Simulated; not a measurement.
# NiAl4Tb2Ge2, a composed functional: a self-consistent calculation at fixed positions

Program: an electronic-structure code (development build), plane waves with its own PAW datasets. The cell is a crystal's, with a point defect. It was generated, and needn't be a real material.

## Input

Lengths are in Å, energies in eV and positions fractional. Keys for the starting density, mixing and convergence are left out.

```yaml
crystal:
  lattice:
    - [0.017715, 4.003515, 0.033111]
    - [4.106881, 0.017715, -0.02754]
    - [2.12672, 1.933161, -9.428543]
  atoms:
    - { symbol: Ni, position: [0.078238, 0.552733, 0.863023] }
    - { symbol: Al, position: [0.580306, 0.049045, 0.865943] }
    - { symbol: Al, position: [0.914464, 0.438374, 0.14012] }
    - { symbol: Al, position: [0.437902, 0.915514, 0.142359] }
    - { symbol: Tb, position: [0.18331, 0.161203, 0.625501] }
    - { symbol: Tb, position: [0.848718, 0.837466, 0.362014] }
    - { symbol: Ge, position: [0.326235, 0.365427, 0.319084] }
    - { symbol: Ge, position: [0.664484, 0.660695, 0.678433] }
    - { symbol: Al, position: [0.999787, 0.987341, 0.99174] }
kpoints:
  mp_grid: { grid: [5, 5, 2], shift: [0.5, 0.5, 0.5] }
magnetization:
  spin_polarized: false
scf:
  occupations: { method: fermi_dirac, width: 0.027 }
  lower_state_search: "off"
hamiltonian:
  pseudopotentials: { kind: paw }
  xc: { exchange: { b88: 0.36, pbe: 0.64 }, correlation: pbe }
basis:
  ecutwfc: 420
```

## Result

- Free energy: -36494.0297 eV per cell, -4054.8922 eV per atom (its zero depends on the PAW datasets)
- Energy extrapolated to zero smearing: -36493.9736 eV per cell
- Valence electrons: 96
- k-points at the start of the run: 25
- Spin: not polarised

Electrons near each atom are the smooth valence density's integral over a sphere (radii in Å: Ni 1.38, Al 1.40, Tb 1.40, Ge 1.40). The spheres may overlap, only waves up to 11 Å⁻¹ are summed, and the values aren't ionic charges.

| Atom | Electrons |
|---|---|
| Ni 1 | 17.73 |
| Al 2 | 2.39 |
| Al 3 | 2.45 |
| Al 4 | 2.50 |
| Tb 5 | 16.97 |
| Tb 6 | 17.10 |
| Ge 7 | 13.27 |
| Ge 8 | 13.12 |
| Al 9 | 2.90 |

Long-wave Fourier components of the smooth valence density, as its integral over the cell times exp(-iG·r), in electrons:

| h k l | d, Å | Re | Im |
|---|---|---|---|
| 0 0 1 | 9.430 | -16.7 | 10.3 |
| 0 0 2 | 4.715 | -19.2 | 14.0 |
| 0 1 1 | 4.024 | -13.6 | -5.69 |
| 0 1 0 | 4.001 | -10.7 | 6.07 |
| 1 0 0 | 3.929 | 16.5 | -8.11 |
| 1 0 1 | 3.903 | 9.88 | 4.30 |
| 0 1 2 | 3.460 | -3.46 | -16.6 |
| 0 1 -1 | 3.417 | -9.02 | 11.8 |
| 1 0 -1 | 3.402 | -0.15 | -9.33 |
| 1 0 2 | 3.352 | 2.85 | 14.3 |
| 0 0 3 | 3.143 | 25.8 | 10.1 |
| 1 1 1 | 2.879 | 26.5 | -2.56 |
| 1 -1 0 | 2.854 | 26.8 | 1.93 |
| 0 1 3 | 2.797 | 21.7 | -6.97 |

This state isn't known to be the ground state.
